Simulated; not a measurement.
# Se4WGd, r2SCAN: a self-consistent calculation at fixed positions

Program: an electronic-structure code (development build), plane waves with its own PAW datasets. The cell is a known structure type with other elements put in, then strained and with its atoms displaced. It was generated, and needn't be a real material.

## Input

Lengths are in Å, energies in eV and positions fractional. Keys for the starting density, mixing and convergence are left out.

```yaml
crystal:
  lattice:
    - [6.464448, -0.025451, -0.035585]
    - [-0.015308, 3.8219, -0.0048]
    - [-0.036169, -0.008111, 6.444033]
  atoms:
    - { symbol: Se, position: [0.258162, 0.001553, 0.323307] }
    - { symbol: Se, position: [0.754464, 0.004593, 0.661341] }
    - { symbol: W, position: [0.995752, 0.011618, 0.994485] }
    - { symbol: Se, position: [0.254239, 0.525338, 0.826178] }
    - { symbol: Se, position: [0.747608, 0.496563, 0.181397] }
    - { symbol: Gd, position: [0.017819, 0.504199, 0.49956] }
kpoints:
  mp_grid: { grid: [3, 5, 3], shift: [0.5, 0.5, 0.0] }
magnetization:
  spin_polarized: false
scf:
  occupations: { method: gaussian, width: 0.0177 }
  lower_state_search: standard
hamiltonian:
  pseudopotentials: { kind: paw }
  xc: r2scan
basis:
  ecutwfc: 500
```

## Result

- Free energy: -41651.9507 eV per cell, -6941.9918 eV per atom (its zero depends on the PAW datasets)
- Energy extrapolated to zero smearing: -41651.9498 eV per cell
- Valence electrons: 96
- k-points at the start of the run: 23
- Spin: not polarised

Electrons near each atom are the smooth valence density's integral over a sphere (radii in Å: Se 1.40, W 1.40, Gd 1.40). The spheres may overlap, only waves up to 11 Å⁻¹ are summed, and the values aren't ionic charges.

| Atom | Electrons |
|---|---|
| Se 1 | 15.09 |
| Se 2 | 15.06 |
| W 3 | 11.90 |
| Se 4 | 15.03 |
| Se 5 | 14.98 |
| Gd 6 | 16.06 |

Long-wave Fourier components of the smooth valence density, as its integral over the cell times exp(-iG·r), in electrons:

| h k l | d, Å | Re | Im |
|---|---|---|---|
| 1 0 0 | 6.464 | 26.3 | -1.42 |
| 0 0 1 | 6.444 | -5.13 | -0.63 |
| 1 0 -1 | 4.589 | -4.32 | -1.00 |
| 1 0 1 | 4.538 | -3.12 | 1.24 |
| 0 1 0 | 3.822 | -3.29 | 0.89 |
| 1 -1 0 | 3.301 | -5.44 | 1.66 |
| 0 1 -1 | 3.291 | -0.39 | -0.03 |
| 0 1 1 | 3.283 | -3.68 | 0.20 |
| 1 1 0 | 3.278 | -0.75 | 1.00 |
| 2 0 0 | 3.232 | -26.8 | 0.00 |
| 0 0 2 | 3.222 | -7.04 | 0.13 |
| 1 -1 -1 | 2.942 | 54.7 | -0.13 |
| 1 -1 1 | 2.934 | -21.2 | -1.20 |
| 1 1 -1 | 2.931 | 55.9 | -5.03 |

This state isn't known to be the ground state.
